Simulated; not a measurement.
# Ge4Pt4Se4, a composed functional: a self-consistent calculation at fixed positions

Program: an electronic-structure code (development build), plane waves with its own PAW datasets. The cell is strained, with displaced atoms. It was generated, and needn't be a real material.

## Input

Lengths are in Å, energies in eV and positions fractional. Keys for the starting density, mixing and convergence are left out.

```yaml
crystal:
  lattice:
    - [6.049723, 0.038961, 0.026731]
    - [0.03933, 6.006909, 0.029544]
    - [0.026628, 0.029155, 5.910756]
  atoms:
    - { symbol: Ge, position: [0.368878, 0.138651, 0.62296] }
    - { symbol: Ge, position: [0.628027, 0.851498, 0.143781] }
    - { symbol: Ge, position: [0.101306, 0.130515, 0.099542] }
    - { symbol: Ge, position: [0.876835, 0.867681, 0.619902] }
    - { symbol: Pt, position: [0.014947, 0.72711, 0.995091] }
    - { symbol: Pt, position: [0.989026, 0.276764, 0.491482] }
    - { symbol: Pt, position: [0.495527, 0.753186, 0.514169] }
    - { symbol: Pt, position: [0.504945, 0.23774, 0.032413] }
    - { symbol: Se, position: [0.607429, 0.389703, 0.364835] }
    - { symbol: Se, position: [0.36733, 0.63226, 0.85494] }
    - { symbol: Se, position: [0.876385, 0.390742, 0.904161] }
    - { symbol: Se, position: [0.126059, 0.619919, 0.382995] }
kpoints:
  mp_grid: { grid: [3, 3, 3], shift: [0.0, 0.0, 0.5] }
magnetization:
  spin_polarized: false
scf:
  occupations: { method: cold, width: 0.0926 }
  lower_state_search: "off"
hamiltonian:
  pseudopotentials: { kind: paw }
  xc:
    exchange: { pbe: { weight: 1.0, kappa: 0.499, mu: 0.1728 } }
    correlation: lda
basis:
  ecutwfc: 420
```

## Result

- Free energy: -89252.5705 eV per cell, -7437.7142 eV per atom (its zero depends on the PAW datasets)
- Energy extrapolated to zero smearing: -89252.5705 eV per cell
- Valence electrons: 192
- k-points at the start of the run: 14
- Spin: not polarised

Electrons near each atom are the smooth valence density's integral over a sphere (radii in Å: Ge 1.40, Pt 1.40, Se 1.40). The spheres may overlap, only waves up to 11 Å⁻¹ are summed, and the values aren't ionic charges.

| Atom | Electrons |
|---|---|
| Ge 1 | 12.96 |
| Ge 2 | 13.07 |
| Ge 3 | 13.09 |
| Ge 4 | 13.02 |
| Pt 5 | 17.46 |
| Pt 6 | 17.27 |
| Pt 7 | 17.48 |
| Pt 8 | 17.29 |
| Se 9 | 15.53 |
| Se 10 | 15.49 |
| Se 11 | 15.47 |
| Se 12 | 15.44 |

Long-wave Fourier components of the smooth valence density, as the integral over the cell of the density times exp(-iG·r), in electrons:

| h k l | d, Å | Re | Im |
|---|---|---|---|
| 1 0 0 | 6.049 | 1.18 | -1.02 |
| 0 1 0 | 6.006 | -13.0 | 2.77 |
| 0 0 1 | 5.910 | 0.05 | -2.90 |
| 1 1 0 | 4.290 | -0.17 | -0.49 |
| 1 0 1 | 4.246 | 9.84 | 3.48 |
| 1 -1 0 | 4.235 | -7.29 | 0.96 |
| 0 1 1 | 4.234 | -5.00 | -1.36 |
| 1 0 -1 | 4.209 | -0.87 | -0.70 |
| 0 1 -1 | 4.192 | 6.43 | -4.48 |
| 1 1 1 | 3.494 | 3.50 | 13.0 |
| 1 1 -1 | 3.450 | -1.80 | 12.7 |
| 1 -1 -1 | 3.444 | -0.23 | -17.9 |
| 1 -1 1 | 3.441 | -5.86 | -18.8 |
| 2 0 0 | 3.025 | 46.9 | 0.01 |

This state isn't known to be the ground state.
